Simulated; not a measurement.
# Tl2Pt, r2SCAN: a self-consistent calculation at fixed positions

Program: an electronic-structure code (development build), plane waves with its own PAW datasets. The cell is a known structure type with other elements put in, then strained and with its atoms displaced. It was generated, and needn't be a real material.

## Input

Lengths are in Å, energies in eV and positions fractional. Keys for the starting density, mixing and convergence are left out.

```yaml
crystal:
  lattice:
    - [4.804408, 0.020347, 0.00467]
    - [0.020347, 4.953373, -0.020602]
    - [0.002903, -0.012804, 3.11982]
  atoms:
    - { symbol: Tl, position: [0.987899, 0.477841, 0.521187] }
    - { symbol: Tl, position: [0.500482, 0.9827, 0.492097] }
    - { symbol: Pt, position: [0.007398, 0.963576, 0.042319] }
kpoints:
  mp_grid: { grid: [4, 4, 6], shift: [0.5, 0.0, 0.5] }
magnetization:
  spin_polarized: false
scf:
  occupations: { method: fermi_dirac }
  lower_state_search: "off"
hamiltonian:
  pseudopotentials: { kind: paw }
  xc: r2scan
basis:
  ecutwfc: 500
```

## Result

- Free energy: -35453.6424 eV per cell, -11817.8808 eV per atom (its zero depends on the PAW datasets)
- Energy extrapolated to zero smearing: -35453.6063 eV per cell
- Valence electrons: 44
- k-points at the start of the run: 48
- Spin: not polarised

Electrons near each atom are the smooth valence density's integral over a sphere (radii in Å: Tl 1.40, Pt 1.40). The spheres may overlap, only waves up to 11 Å⁻¹ are summed, and the values aren't ionic charges.

| Atom | Electrons |
|---|---|
| Tl 1 | 11.31 |
| Tl 2 | 11.35 |
| Pt 3 | 16.97 |

Long-wave Fourier components of the smooth valence density, as its integral over the cell times exp(-iG·r), in electrons:

| h k l | d, Å | Re | Im |
|---|---|---|---|
| 0 1 0 | 4.953 | 14.6 | 3.07 |
| 1 0 0 | 4.804 | 14.7 | 0.10 |
| 1 1 0 | 3.463 | -3.59 | -0.31 |
| 1 -1 0 | 3.434 | -3.98 | -1.95 |
| 0 0 1 | 3.120 | -3.33 | -2.40 |
| 0 1 -1 | 2.650 | 8.18 | 5.82 |
| 0 1 1 | 2.630 | 9.54 | -1.24 |
| 1 0 1 | 2.619 | 8.96 | -2.32 |
| 1 0 -1 | 2.614 | 9.29 | 0.52 |
| 0 2 0 | 2.477 | 18.5 | 6.57 |
| 2 0 0 | 2.402 | 18.8 | -0.02 |
| 1 1 -1 | 2.323 | 16.9 | 5.49 |
| 1 -1 1 | 2.317 | 16.7 | -5.43 |
| 1 1 1 | 2.313 | 17.8 | 0.49 |

This state isn't known to be the ground state.
